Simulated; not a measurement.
# Br8Be4, PBEsol: a self-consistent calculation at fixed positions

Program: an electronic-structure code (development build), plane waves with its own PAW datasets. The cell is strained, with displaced atoms. It was generated, and needn't be a real material.

## Input

Lengths are in Å, energies in eV and positions fractional. Keys for the starting density, mixing and convergence are left out.

```yaml
crystal:
  lattice:
    - [-2.818327, -5.186249, 8.02351]
    - [5.549088, 0.038606, -0.005169]
    - [2.808037, 5.179471, 2.666816]
  atoms:
    - { symbol: Br, position: [0.439177, 0.118379, 0.655141] }
    - { symbol: Br, position: [0.95771, 0.076029, 0.197924] }
    - { symbol: Br, position: [0.057018, 0.925258, 0.822418] }
    - { symbol: Br, position: [0.550308, 0.900862, 0.315622] }
    - { symbol: Br, position: [0.299514, 0.301176, 0.072892] }
    - { symbol: Br, position: [0.796979, 0.338713, 0.546478] }
    - { symbol: Br, position: [0.196512, 0.661598, 0.415381] }
    - { symbol: Br, position: [0.69645, 0.691146, 0.921654] }
    - { symbol: Be, position: [0.121645, 0.001119, 0.088176] }
    - { symbol: Be, position: [0.628178, 0.994391, 0.615904] }
    - { symbol: Be, position: [0.351461, 0.986605, 0.364353] }
    - { symbol: Be, position: [0.88151, 0.980387, 0.87245] }
kpoints:
  mp_grid: { grid: [2, 4, 3], shift: [0.0, 0.5, 0.5] }
magnetization:
  spin_polarized: false
scf:
  occupations: { method: fermi_dirac }
  lower_state_search: "off"
hamiltonian:
  pseudopotentials: { kind: paw }
  xc: pbesol
basis:
  ecutwfc: 420
```

## Result

- Free energy: -22263.8351 eV per cell, -1855.3196 eV per atom (its zero depends on the PAW datasets)
- Energy extrapolated to zero smearing: -22263.8351 eV per cell
- Valence electrons: 64
- k-points at the start of the run: 12
- Spin: not polarised

Electrons near each atom are the smooth valence density's integral over a sphere (radii in Å: Br 1.40, Be 1.31). The spheres may overlap, only waves up to 11 Å⁻¹ are summed, and the values aren't ionic charges.

| Atom | Electrons |
|---|---|
| Br 1 | 6.14 |
| Br 2 | 6.16 |
| Br 3 | 6.36 |
| Br 4 | 6.16 |
| Br 5 | 6.29 |
| Br 6 | 6.16 |
| Br 7 | 6.24 |
| Br 8 | 6.24 |
| Be 9 | 2.92 |
| Be 10 | 2.40 |
| Be 11 | 2.66 |
| Be 12 | 2.46 |

Long-wave Fourier components of the smooth valence density, as its integral over the cell times exp(-iG·r), in electrons:

| h k l | d, Å | Re | Im |
|---|---|---|---|
| 1 0 0 | 9.498 | 0.26 | -1.08 |
| 0 0 1 | 5.783 | -1.23 | -1.77 |
| 1 0 -1 | 5.162 | 9.99 | -0.46 |
| 1 -1 -1 | 4.916 | 12.5 | -1.63 |
| 0 1 0 | 4.859 | 12.6 | -0.38 |
| 0 1 1 | 4.800 | 2.01 | 0.77 |
| 1 -1 0 | 4.780 | 2.34 | -1.21 |
| 2 0 0 | 4.749 | -0.55 | -0.78 |
| 1 0 1 | 4.744 | 0.30 | -0.96 |
| 2 -1 -1 | 4.032 | 0.01 | 0.26 |
| 1 1 0 | 3.981 | -0.74 | -0.46 |
| 2 0 -1 | 3.853 | -0.17 | -0.91 |
| 2 -1 0 | 3.853 | 2.17 | -0.21 |
| 1 1 1 | 3.846 | -2.53 | -0.70 |

This state isn't known to be the ground state.
